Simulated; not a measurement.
# Sm3C, r2SCAN: a self-consistent calculation at fixed positions

Program: an electronic-structure code (development build), plane waves with its own PAW datasets. The cell is a known structure type with other elements put in, at an estimated volume. It was generated, and needn't be a real material.

## Input

Lengths are in Å, energies in eV and positions fractional. Keys for the starting density, mixing and convergence are left out.

```yaml
crystal:
  lattice:
    - [5.166165, 0.0, 0.0]
    - [0.0, 5.166165, 0.0]
    - [0.0, 0.0, 5.166165]
  atoms:
    - { symbol: Sm, position: [0.0, 0.5, 0.5] }
    - { symbol: Sm, position: [0.5, 0.0, 0.5] }
    - { symbol: Sm, position: [0.5, 0.5, 0.0] }
    - { symbol: C, position: [0.0, 0.0, 0.0] }
kpoints:
  mp_grid: { grid: [4, 4, 4], shift: [0.0, 0.0, 0.0] }
magnetization:
  spin_polarized: false
scf:
  occupations: { method: fermi_dirac }
  lower_state_search: "off"
hamiltonian:
  pseudopotentials: { kind: paw }
  xc: r2scan
basis:
  ecutwfc: 500
```

## Result

- Free energy: -25003.0459 eV per cell, -6250.7615 eV per atom (its zero depends on the PAW datasets)
- Energy extrapolated to zero smearing: -25002.3017 eV per cell
- Valence electrons: 52
- k-points at the start of the run: 10
- Spin: not polarised

Electrons near each atom are the smooth valence density's integral over a sphere (radii in Å: Sm 1.40, C 1.06). The spheres may overlap, only waves up to 11 Å⁻¹ are summed, and the values aren't ionic charges.

| Atom | Electrons |
|---|---|
| Sm 1 | 13.66 |
| Sm 2 | 13.66 |
| Sm 3 | 13.66 |
| C 4 | 3.02 |

Long-wave Fourier components of the smooth valence density, as its integral over the cell times exp(-iG·r), in electrons:

| h k l | d, Å | Re | Im |
|---|---|---|---|
| 0 0 1 | 5.166 | -9.04 | 0.00 |
| 0 1 0 | 5.166 | -9.04 | 0.00 |
| 1 0 0 | 5.166 | -9.04 | 0.00 |
| 0 1 1 | 3.653 | -7.19 | 0.00 |
| 0 1 -1 | 3.653 | -7.19 | 0.00 |
| 1 0 1 | 3.653 | -7.19 | 0.00 |
| 1 0 -1 | 3.653 | -7.19 | 0.00 |
| 1 1 0 | 3.653 | -7.19 | 0.00 |
| 1 -1 0 | 3.653 | -7.19 | 0.00 |
| 1 1 1 | 2.983 | 28.1 | 0.00 |
| 1 1 -1 | 2.983 | 28.1 | 0.00 |
| 1 -1 1 | 2.983 | 28.1 | 0.00 |
| 1 -1 -1 | 2.983 | 28.1 | 0.00 |
| 0 0 2 | 2.583 | 24.2 | 0.00 |

A later search on this cell and these settings reached a state 723 meV per atom lower, so the state above isn't the ground state.
